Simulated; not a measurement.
# S2KCr, a composed functional: a self-consistent calculation at fixed positions

Program: an electronic-structure code (development build), plane waves with its own PAW datasets. The cell is strained, with displaced atoms. It was generated, and needn't be a real material.

## Input

Lengths are in Å, energies in eV and positions fractional. Keys for the starting density, mixing and convergence are left out.

```yaml
crystal:
  lattice:
    - [3.645607, 0.026369, 0.036599]
    - [-1.799967, 3.111686, -0.005994]
    - [0.056126, -2.055542, 6.951911]
  atoms:
    - { symbol: S, position: [0.269952, 0.55532, 0.829763] }
    - { symbol: S, position: [0.718593, 0.406279, 0.163253] }
    - { symbol: K, position: [0.492877, 0.019848, 0.503696] }
    - { symbol: Cr, position: [0.978963, 0.016187, 0.995425] }
kpoints:
  mp_grid: { grid: [4, 4, 2], shift: [0, 0, 0] }
magnetization:
  spin_polarized: false
scf:
  occupations: { method: fermi_dirac }
hamiltonian:
  pseudopotentials: { kind: paw }
  xc:
    exchange: pbe
    correlation: pbe
    exx: { coeff: 0.312, omega: 0.334 }
basis:
  ecutwfc: 420
```

## Result

The hybrid ran on the mesh above. Its free energy and density were then corrected to a 6×6×3 mesh, by adding the change that a PBE run showed between the two meshes.

- Free energy: -6722.0213 eV per cell, -1680.5053 eV per atom (its zero depends on the PAW datasets)
- Valence electrons: 35
- k-points at the start of the run: 20
- Spin: not polarised

Electrons near each atom are the smooth valence density's integral over a sphere (radii in Å: S 1.32, K 1.40, Cr 1.40). The spheres may overlap, only waves up to 11 Å⁻¹ are summed, and the values aren't ionic charges.

| Atom | Electrons |
|---|---|
| S 1 | 5.50 |
| S 2 | 5.50 |
| K 3 | 7.88 |
| Cr 4 | 13.52 |

Long-wave Fourier components of the smooth valence density, as its integral over the cell times exp(-iG·r), in electrons:

| h k l | d, Å | Re | Im |
|---|---|---|---|
| 0 0 1 | 6.959 | 10.2 | 0.67 |
| 0 0 2 | 3.479 | 12.3 | 0.16 |
| 1 0 0 | 3.143 | 3.32 | 0.97 |
| 1 -1 0 | 3.088 | 2.43 | 1.49 |
| 0 1 -1 | 3.087 | 3.94 | -0.72 |
| 1 0 -1 | 3.014 | 9.28 | 1.26 |
| 1 -1 1 | 3.008 | 8.79 | 3.53 |
| 0 1 0 | 3.000 | 9.52 | -2.18 |
| 1 0 1 | 2.735 | 16.7 | 1.70 |
| 0 1 -2 | 2.672 | 16.5 | -1.46 |
| 1 -1 -1 | 2.668 | 15.6 | 2.30 |
| 1 -1 2 | 2.520 | 1.30 | 2.00 |
| 0 1 1 | 2.511 | 0.99 | -0.46 |
| 1 0 -2 | 2.498 | 1.20 | 0.28 |

This state isn't known to be the ground state.
